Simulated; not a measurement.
# SrHGeGa, PBE with spin-orbit coupling: a self-consistent calculation at fixed positions

Program: an electronic-structure code (development build), plane waves with its own PAW datasets. The cell is a slab in vacuum. It was generated, and needn't be a real material.

## Input

Lengths are in Å, energies in eV and positions fractional. Keys for the starting density, mixing and convergence are left out.

```yaml
crystal:
  lattice:
    - [4.282026, 0.0, 0.0]
    - [-0.019768, 5.023746, 0.0]
    - [0.0, 0.0, 13.703323]
  atoms:
    - { symbol: Sr, position: [0.419751, 0.019526, 0.220628] }
    - { symbol: H, position: [0.405561, 0.901083, 0.037887] }
    - { symbol: Ge, position: [0.904205, 0.431991, 0.145811] }
    - { symbol: Ga, position: [0.396611, 0.550109, 0.043756] }
kpoints:
  mp_grid: { grid: [4, 4, 1], shift: [0.5, 0.0, 0.0] }
magnetization:
  noncollinear: true
  spin_orbit: true
scf:
  occupations: { method: fermi_dirac }
hamiltonian:
  pseudopotentials: { kind: paw_fr }
  xc: pbe
basis:
  ecutwfc: 420
```

## Result

- Free energy: -11638.2195 eV per cell, -2909.5549 eV per atom (its zero depends on the PAW datasets)
- Energy extrapolated to zero smearing: -11638.2058 eV per cell
- Valence electrons: 38
- k-points at the start of the run: 8
- Spin: spinor wavefunctions, with every site's spin moment under 0.01 μB

Electrons near each atom are the smooth valence density's integral over a sphere (radii in Å: Sr 1.40, H 0.66, Ge 1.40, Ga 1.40). The spheres may overlap, only waves up to 11 Å⁻¹ are summed, and the values aren't ionic charges.

| Atom | Electrons |
|---|---|
| Sr 1 | 8.00 |
| H 2 | 0.62 |
| Ge 3 | 12.81 |
| Ga 4 | 11.88 |

Long-wave Fourier components of the smooth valence density, as the integral over the cell of the density times exp(-iG·r), in electrons:

| h k l | d, Å | Re | Im |
|---|---|---|---|
| 0 0 1 | 13.703 | 23.5 | -23.9 |
| 0 0 2 | 6.852 | -0.02 | -22.3 |
| 0 1 0 | 5.024 | -13.8 | -1.95 |
| 0 1 1 | 4.717 | -18.1 | 5.25 |
| 0 1 -1 | 4.717 | -10.7 | -4.04 |
| 0 0 3 | 4.568 | -6.54 | -7.25 |
| 1 0 0 | 4.282 | -5.10 | -3.37 |
| 1 0 1 | 4.087 | -3.63 | -2.91 |
| 1 0 -1 | 4.087 | -4.36 | -3.43 |
| 0 1 2 | 4.051 | -13.6 | 17.6 |
| 0 1 -2 | 4.051 | -7.90 | -7.32 |
| 1 0 2 | 3.631 | -3.59 | -6.81 |
| 1 0 -2 | 3.631 | -6.55 | -2.34 |
| 0 0 4 | 3.426 | -0.08 | -0.40 |

This state isn't known to be the ground state.
